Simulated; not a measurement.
# Cu2Ga2Se4, a composed functional: a self-consistent calculation at fixed positions

Program: an electronic-structure code (development build), plane waves with its own PAW datasets. The cell is a slab in vacuum. It was generated, and needn't be a real material.

## Input

Lengths are in Å, energies in eV and positions fractional. Keys for the starting density, mixing and convergence are left out.

```yaml
crystal:
  lattice:
    - [5.713788, 0.0, 0.0]
    - [-2.830176, 6.359979, 0.0]
    - [0.0, 0.0, 15.243083]
  atoms:
    - { symbol: Cu, position: [0.028432, 0.075574, 0.065279] }
    - { symbol: Cu, position: [0.35517, 0.68425, 0.157197] }
    - { symbol: Ga, position: [0.62346, 0.256404, 0.22764] }
    - { symbol: Ga, position: [0.913545, 0.868619, 0.317107] }
    - { symbol: Se, position: [0.705304, 0.966711, 0.187394] }
    - { symbol: Se, position: [0.458706, 0.372553, 0.107444] }
    - { symbol: Se, position: [0.142358, 0.772442, 0.019368] }
    - { symbol: Se, position: [0.990849, 0.572179, 0.266328] }
kpoints:
  mp_grid: { grid: [4, 3, 1], shift: [0.0, 0.0, 0.0] }
magnetization:
  spin_polarized: false
scf:
  occupations: { method: fermi_dirac }
  lower_state_search: "off"
hamiltonian:
  pseudopotentials: { kind: paw }
  xc: { exchange: r2scan, correlation: pbe }
basis:
  ecutwfc: 500
```

## Result

- Free energy: -42749.0771 eV per cell, -5343.6346 eV per atom (its zero depends on the PAW datasets)
- Energy extrapolated to zero smearing: -42748.9476 eV per cell
- Valence electrons: 128
- k-points at the start of the run: 7
- Spin: not polarised

Electrons near each atom are the smooth valence density's integral over a sphere (radii in Å: Cu 1.40, Ga 1.40, Se 1.40). The spheres may overlap, only waves up to 11 Å⁻¹ are summed, and the values aren't ionic charges.

| Atom | Electrons |
|---|---|
| Cu 1 | 18.12 |
| Cu 2 | 18.48 |
| Ga 3 | 12.03 |
| Ga 4 | 11.76 |
| Se 5 | 15.26 |
| Se 6 | 15.00 |
| Se 7 | 14.77 |
| Se 8 | 15.11 |

Long-wave Fourier components of the smooth valence density, as its integral over the cell times exp(-iG·r), in electrons:

| h k l | d, Å | Re | Im |
|---|---|---|---|
| 0 0 1 | 15.243 | 56.5 | -89.1 |
| 0 0 2 | 7.622 | -21.7 | -49.9 |
| 0 1 0 | 6.360 | 9.03 | 18.5 |
| 0 1 1 | 5.870 | 18.8 | 2.05 |
| 0 1 -1 | 5.870 | -2.83 | 4.13 |
| 1 0 0 | 5.220 | 13.4 | -3.39 |
| 1 -1 0 | 5.204 | 0.71 | -1.65 |
| 0 0 3 | 5.081 | -6.93 | -4.71 |
| 1 0 1 | 4.939 | 9.55 | -21.6 |
| 1 0 -1 | 4.939 | -10.0 | -18.0 |
| 1 -1 1 | 4.925 | 9.65 | 7.64 |
| 1 -1 -1 | 4.925 | 1.83 | -1.34 |
| 0 1 2 | 4.883 | 4.89 | -5.25 |
| 0 1 -2 | 4.883 | 16.8 | -0.85 |

This state isn't known to be the ground state.
